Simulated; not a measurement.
# Sr4, PBE: a self-consistent calculation at fixed positions

Program: an electronic-structure code (development build), plane waves with its own PAW datasets. The cell is a known structure type with other elements put in, then strained and with its atoms displaced. It was generated, and needn't be a real material.

## Input

Lengths are in Å, energies in eV and positions fractional. Keys for the starting density, mixing and convergence are left out.

```yaml
crystal:
  lattice:
    - [5.013968, 0.004682, 0.01161]
    - [0.004682, 5.031407, -0.023935]
    - [0.01161, -0.023935, 5.001376]
  atoms:
    - { symbol: Sr, position: [0.002948, 0.495191, 0.511739] }
    - { symbol: Sr, position: [0.501123, 0.012737, 0.495633] }
    - { symbol: Sr, position: [0.492402, 0.499605, 0.99667] }
    - { symbol: Sr, position: [0.015032, 0.98358, 0.988261] }
kpoints:
  mp_grid: { grid: [4, 4, 4], shift: [0.0, 0.5, 0.0] }
magnetization:
  spin_polarized: false
scf:
  occupations: { method: methfessel_paxton, width: 0.0208 }
  lower_state_search: "off"
hamiltonian:
  pseudopotentials: { kind: paw }
  xc: pbe
basis:
  ecutwfc: 420
```

## Result

- Free energy: -14173.7713 eV per cell, -3543.4428 eV per atom (its zero depends on the PAW datasets)
- Energy extrapolated to zero smearing: -14173.7713 eV per cell
- Valence electrons: 40
- k-points at the start of the run: 32
- Spin: not polarised

Electrons near each atom are the smooth valence density's integral over a sphere (radii in Å: Sr 1.40). The spheres may overlap, only waves up to 11 Å⁻¹ are summed, and the values aren't ionic charges.

| Atom | Electrons |
|---|---|
| Sr 1 | 8.21 |
| Sr 2 | 8.21 |
| Sr 3 | 8.21 |
| Sr 4 | 8.21 |

Long-wave Fourier components of the smooth valence density, as its integral over the cell times exp(-iG·r), in electrons:

| h k l | d, Å | Re | Im |
|---|---|---|---|
| 0 1 0 | 5.031 | -0.06 | -0.07 |
| 1 0 0 | 5.014 | -0.03 | -1.09 |
| 0 0 1 | 5.001 | 0.00 | 1.00 |
| 0 1 -1 | 3.564 | 0.01 | 1.39 |
| 1 1 0 | 3.555 | 0.02 | 0.72 |
| 1 0 1 | 3.549 | 0.04 | 0.12 |
| 1 -1 0 | 3.548 | -0.10 | -0.94 |
| 1 0 -1 | 3.533 | -0.07 | -1.51 |
| 0 1 1 | 3.530 | -0.09 | 0.86 |
| 1 -1 1 | 2.908 | 17.4 | -0.35 |
| 1 1 -1 | 2.902 | 17.4 | -0.28 |
| 1 1 1 | 2.893 | 17.3 | 0.14 |
| 1 -1 -1 | 2.880 | 17.2 | -0.75 |
| 0 2 0 | 2.516 | 14.6 | 0.41 |

This state isn't known to be the ground state.
